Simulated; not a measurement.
# Ni3Cr3Au3, a composed functional: a self-consistent calculation at fixed positions

Program: an electronic-structure code (development build), plane waves with its own PAW datasets. The cell is a known structure type with other elements put in, then strained and with its atoms displaced. It was generated, and needn't be a real material.

## Input

Lengths are in Å, energies in eV and positions fractional. Keys for the starting density, mixing and convergence are left out.

```yaml
crystal:
  lattice:
    - [5.968077, 0.015909, -0.005835]
    - [-2.97026, 5.163886, -0.009399]
    - [-0.003494, -0.008516, 3.583498]
  atoms:
    - { symbol: Ni, position: [0.250036, 0.999269, 0.002163] }
    - { symbol: Ni, position: [0.744568, 0.755047, 0.986095] }
    - { symbol: Ni, position: [0.004785, 0.251616, 0.99412] }
    - { symbol: Cr, position: [0.574649, 0.001365, 0.494805] }
    - { symbol: Cr, position: [0.425803, 0.424313, 0.502316] }
    - { symbol: Cr, position: [0.997263, 0.569588, 0.499729] }
    - { symbol: Au, position: [0.00296, 0.005809, 0.491052] }
    - { symbol: Au, position: [0.34152, 0.664683, 0.007901] }
    - { symbol: Au, position: [0.668679, 0.326731, 0.998641] }
kpoints:
  mp_grid: { grid: [4, 4, 5], shift: [0.5, 0.0, 0.0] }
magnetization:
  spin_polarized: false
scf:
  occupations: { method: fermi_dirac }
  lower_state_search: "off"
hamiltonian:
  pseudopotentials: { kind: paw }
  xc: { exchange: { rpbe: 0.74, slater: 0.26 }, correlation: lda }
basis:
  ecutwfc: 420
```

## Result

- Free energy: -67156.1639 eV per cell, -7461.7960 eV per atom (its zero depends on the PAW datasets)
- Energy extrapolated to zero smearing: -67155.9338 eV per cell
- Valence electrons: 153
- k-points at the start of the run: 40
- Spin: not polarised

Electrons near each atom are the smooth valence density's integral over a sphere (radii in Å: Ni 1.38, Cr 1.40, Au 1.40). The spheres may overlap, only waves up to 11 Å⁻¹ are summed, and the values aren't ionic charges.

| Atom | Electrons |
|---|---|
| Ni 1 | 18.54 |
| Ni 2 | 18.59 |
| Ni 3 | 18.67 |
| Cr 4 | 13.68 |
| Cr 5 | 13.66 |
| Cr 6 | 13.58 |
| Au 7 | 18.67 |
| Au 8 | 18.71 |
| Au 9 | 18.65 |

Long-wave Fourier components of the smooth valence density, as its integral over the cell times exp(-iG·r), in electrons:

| h k l | d, Å | Re | Im |
|---|---|---|---|
| 1 0 0 | 5.181 | 5.69 | -0.03 |
| 0 1 0 | 5.172 | 7.41 | -1.45 |
| 1 -1 0 | 5.157 | 7.04 | 2.23 |
| 0 0 1 | 3.583 | 26.1 | 0.12 |
| 1 1 0 | 2.992 | 9.44 | -12.4 |
| 2 -1 0 | 2.984 | 9.36 | 9.24 |
| 1 -2 0 | 2.979 | 11.5 | -12.7 |
| 1 0 -1 | 2.953 | -1.27 | -0.25 |
| 0 1 -1 | 2.952 | -1.41 | 1.49 |
| 1 -1 1 | 2.944 | -1.83 | 2.54 |
| 1 -1 -1 | 2.942 | -1.77 | 0.20 |
| 1 0 1 | 2.942 | -4.71 | 0.17 |
| 0 1 1 | 2.939 | -1.49 | -0.44 |
| 2 0 0 | 2.591 | 6.53 | -1.13 |

This state isn't known to be the ground state.
